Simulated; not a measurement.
# Gd2Ni4, PBE: a self-consistent calculation at fixed positions

Program: an electronic-structure code (development build), plane waves with its own PAW datasets. The cell is a known structure type with other elements put in, then strained and with its atoms displaced. It was generated, and needn't be a real material.

## Input

Lengths are in Å, energies in eV and positions fractional. Keys for the starting density, mixing and convergence are left out.

```yaml
crystal:
  lattice:
    - [-0.234943, 3.844023, 3.744035]
    - [3.714358, -0.180649, 3.689741]
    - [3.648293, 3.723663, -0.114583]
  atoms:
    - { symbol: Gd, position: [0.005858, 0.992166, 0.006562] }
    - { symbol: Gd, position: [0.255363, 0.254105, 0.248399] }
    - { symbol: Ni, position: [0.619302, 0.613005, 0.624747] }
    - { symbol: Ni, position: [0.123429, 0.630201, 0.605363] }
    - { symbol: Ni, position: [0.614141, 0.640406, 0.132017] }
    - { symbol: Ni, position: [0.65458, 0.089788, 0.621952] }
kpoints:
  mp_grid: { grid: [4, 4, 4], shift: [0.0, 0.5, 0.0] }
magnetization:
  spin_polarized: false
scf:
  occupations: { method: fermi_dirac }
  lower_state_search: "off"
hamiltonian:
  pseudopotentials: { kind: paw }
  xc: pbe
basis:
  ecutwfc: 420
```

## Result

- Free energy: -42010.7573 eV per cell, -7001.7929 eV per atom (its zero depends on the PAW datasets)
- Energy extrapolated to zero smearing: -42009.8467 eV per cell
- Valence electrons: 108
- k-points at the start of the run: 32
- Spin: not polarised

Electrons near each atom are the smooth valence density's integral over a sphere (radii in Å: Gd 1.40, Ni 1.38). The spheres may overlap, only waves up to 11 Å⁻¹ are summed, and the values aren't ionic charges.

| Atom | Electrons |
|---|---|
| Gd 1 | 15.91 |
| Gd 2 | 15.90 |
| Ni 3 | 17.44 |
| Ni 4 | 17.41 |
| Ni 5 | 17.43 |
| Ni 6 | 17.42 |

Long-wave Fourier components of the smooth valence density, as its integral over the cell times exp(-iG·r), in electrons:

| h k l | d, Å | Re | Im |
|---|---|---|---|
| 1 0 0 | 4.560 | -7.81 | 8.87 |
| 0 1 0 | 4.471 | -6.10 | 12.5 |
| 0 0 1 | 4.376 | -10.5 | 5.89 |
| 1 1 1 | 4.201 | -8.32 | -8.71 |
| 1 0 1 | 3.865 | -4.36 | -0.61 |
| 0 1 1 | 3.787 | 1.06 | -0.18 |
| 1 1 0 | 3.771 | 1.08 | 0.97 |
| 1 -1 0 | 2.818 | 20.7 | 5.38 |
| 1 0 -1 | 2.735 | 19.2 | -2.56 |
| 0 1 -1 | 2.724 | 19.3 | -2.44 |
| 2 1 1 | 2.675 | 18.9 | -6.45 |
| 1 2 1 | 2.613 | 18.9 | -7.58 |
| 1 1 2 | 2.604 | 18.2 | 2.76 |
| 1 -1 1 | 2.375 | 23.9 | -25.9 |

This state isn't known to be the ground state.
